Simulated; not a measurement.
# Fe6As3, PBE: a self-consistent calculation at fixed positions

Program: an electronic-structure code (development build), plane waves with its own PAW datasets. The cell is a known structure type with other elements put in, then strained and with its atoms displaced. It was generated, and needn't be a real material.

## Input

Lengths are in Å, energies in eV and positions fractional. Keys for the starting density, mixing and convergence are left out.

```yaml
crystal:
  lattice:
    - [6.206364, 0.172559, 0.136505]
    - [-2.953742, 5.107484, -0.116225]
    - [0.077243, -0.031345, 3.406299]
  atoms:
    - { symbol: Fe, position: [0.269811, 0.999886, 0.997017] }
    - { symbol: Fe, position: [0.728633, 0.746522, 0.976976] }
    - { symbol: Fe, position: [0.99771, 0.259207, 0.034711] }
    - { symbol: As, position: [0.331346, 0.688057, 0.99529] }
    - { symbol: As, position: [0.69452, 0.326458, 0.960159] }
    - { symbol: As, position: [0.965339, 0.989213, 0.524581] }
    - { symbol: Fe, position: [0.589058, 0.015268, 0.498977] }
    - { symbol: Fe, position: [0.383804, 0.370148, 0.488044] }
    - { symbol: Fe, position: [0.992131, 0.570144, 0.500632] }
kpoints:
  mp_grid: { grid: [4, 4, 5], shift: [0.5, 0.0, 0.0] }
magnetization:
  spin_polarized: false
scf:
  occupations: { method: fermi_dirac, width: 0.0405 }
  lower_state_search: "off"
hamiltonian:
  pseudopotentials: { kind: paw }
  xc: pbe
basis:
  ecutwfc: 420
```

## Result

- Free energy: -41448.8654 eV per cell, -4605.4295 eV per atom (its zero depends on the PAW datasets)
- Energy extrapolated to zero smearing: -41448.8197 eV per cell
- Valence electrons: 141
- k-points at the start of the run: 40
- Spin: not polarised

Electrons near each atom are the smooth valence density's integral over a sphere (radii in Å: Fe 1.40, As 1.40). The spheres may overlap, only waves up to 11 Å⁻¹ are summed, and the values aren't ionic charges.

| Atom | Electrons |
|---|---|
| Fe 1 | 16.36 |
| Fe 2 | 16.30 |
| Fe 3 | 16.60 |
| As 4 | 14.87 |
| As 5 | 14.93 |
| As 6 | 14.97 |
| Fe 7 | 16.16 |
| Fe 8 | 15.67 |
| Fe 9 | 15.97 |

Long-wave Fourier components of the smooth valence density, as its integral over the cell times exp(-iG·r), in electrons:

| h k l | d, Å | Re | Im |
|---|---|---|---|
| 1 0 0 | 5.457 | 4.03 | 2.66 |
| 1 -1 0 | 5.189 | -3.76 | 2.64 |
| 0 1 0 | 5.187 | 6.66 | -4.23 |
| 0 0 1 | 3.403 | 10.3 | 3.11 |
| 2 -1 0 | 3.097 | 0.61 | 4.35 |
| 1 1 0 | 3.095 | -3.23 | -1.63 |
| 1 -2 0 | 2.948 | 6.39 | -0.99 |
| 1 0 1 | 2.927 | -7.14 | -2.20 |
| 1 -1 1 | 2.911 | -0.67 | 2.16 |
| 0 1 -1 | 2.872 | 2.14 | 3.54 |
| 1 0 -1 | 2.850 | 1.49 | 0.71 |
| 0 1 1 | 2.819 | -3.64 | 5.58 |
| 1 -1 -1 | 2.785 | -7.98 | 0.88 |
| 2 0 0 | 2.729 | 2.92 | 8.22 |

This state isn't known to be the ground state.
